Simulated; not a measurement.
# Rh8As8, a composed functional: a self-consistent calculation at fixed positions

Program: an electronic-structure code (development build), plane waves with its own PAW datasets. The cell is a slab in vacuum. It was generated, and needn't be a real material.

## Input

Lengths are in Å, energies in eV and positions fractional. Keys for the starting density, mixing and convergence are left out.

```yaml
crystal:
  lattice:
    - [3.614182, 0.0, 0.0]
    - [0.024915, -5.682345, 0.0]
    - [0.0, 0.0, 28.43555478]
  atoms:
    - { symbol: Rh, position: [0.245959, 0.051978, 0.409643] }
    - { symbol: Rh, position: [0.247311, 0.024232, 0.62924228] }
    - { symbol: Rh, position: [0.732147, 0.44259, 0.29892155] }
    - { symbol: Rh, position: [0.750633, 0.440394, 0.51999994] }
    - { symbol: Rh, position: [0.239574, 0.537238, 0.42622304] }
    - { symbol: Rh, position: [0.278875, 0.528554, 0.64384992] }
    - { symbol: Rh, position: [0.796503, 0.94284, 0.32744371] }
    - { symbol: Rh, position: [0.76764, 0.937779, 0.53660339] }
    - { symbol: As, position: [0.205691, 0.220204, 0.49084164] }
    - { symbol: As, position: [0.224098, 0.167977, 0.70107845] }
    - { symbol: As, position: [0.767819, 0.298713, 0.38166486] }
    - { symbol: As, position: [0.757219, 0.254314, 0.59105714] }
    - { symbol: As, position: [0.322377, 0.72654, 0.34572063] }
    - { symbol: As, position: [0.231849, 0.690738, 0.5654526] }
    - { symbol: As, position: [0.774087, 0.794764, 0.45848551] }
    - { symbol: As, position: [0.734113, 0.784871, 0.66453555] }
kpoints:
  mp_grid: { grid: [5, 3, 1], shift: [0.5, 0.5, 0.0] }
magnetization:
  spin_polarized: false
scf:
  occupations: { method: fermi_dirac, width: 0.064 }
  lower_state_search: "off"
hamiltonian:
  pseudopotentials: { kind: paw }
  xc: { exchange: { rpbe: 0.87, b88: 0.13 }, correlation: pbe }
efield:
  axis: 3
  dipole_correction: true
basis:
  ecutwfc: 420
```

## Result

- Free energy: -90193.8685 eV per cell, -5637.1168 eV per atom (its zero depends on the PAW datasets)
- Energy extrapolated to zero smearing: -90193.7928 eV per cell
- Valence electrons: 256
- k-points at the start of the run: 8
- Spin: not polarised

Electrons near each atom are the smooth valence density's integral over a sphere (radii in Å: Rh 1.40, As 1.40). The spheres may overlap, only waves up to 11 Å⁻¹ are summed, and the values aren't ionic charges.

| Atom | Electrons |
|---|---|
| Rh 1 | 16.48 |
| Rh 2 | 16.77 |
| Rh 3 | 16.00 |
| Rh 4 | 16.74 |
| Rh 5 | 16.46 |
| Rh 6 | 16.47 |
| Rh 7 | 16.49 |
| Rh 8 | 16.64 |
| As 9 | 14.48 |
| As 10 | 14.05 |
| As 11 | 14.37 |
| As 12 | 14.49 |
| As 13 | 14.58 |
| As 14 | 14.41 |
| As 15 | 14.30 |
| As 16 | 14.31 |

Long-wave Fourier components of the smooth valence density, as the integral over the cell of the density times exp(-iG·r), in electrons:

| h k l | d, Å | Re | Im |
|---|---|---|---|
| 0 0 1 | 28.436 | -185 | -2.21 |
| 0 0 2 | 14.218 | 40.5 | -0.70 |
| 0 0 3 | 9.479 | 49.1 | 5.48 |
| 0 0 4 | 7.109 | -37.5 | -4.95 |
| 0 0 5 | 5.687 | -13.5 | -0.80 |
| 0 1 0 | 5.682 | 4.03 | 0.02 |
| 0 1 1 | 5.572 | 1.80 | 9.18 |
| 0 1 -1 | 5.572 | -7.01 | -10.9 |
| 0 1 2 | 5.277 | -2.74 | -5.24 |
| 0 1 -2 | 5.277 | -0.77 | 3.59 |
| 0 1 3 | 4.874 | 1.15 | 0.05 |
| 0 1 -3 | 4.874 | 13.1 | 14.6 |
| 0 0 6 | 4.739 | 29.1 | 2.64 |
| 0 1 4 | 4.439 | -2.47 | -3.44 |

This state isn't known to be the ground state.
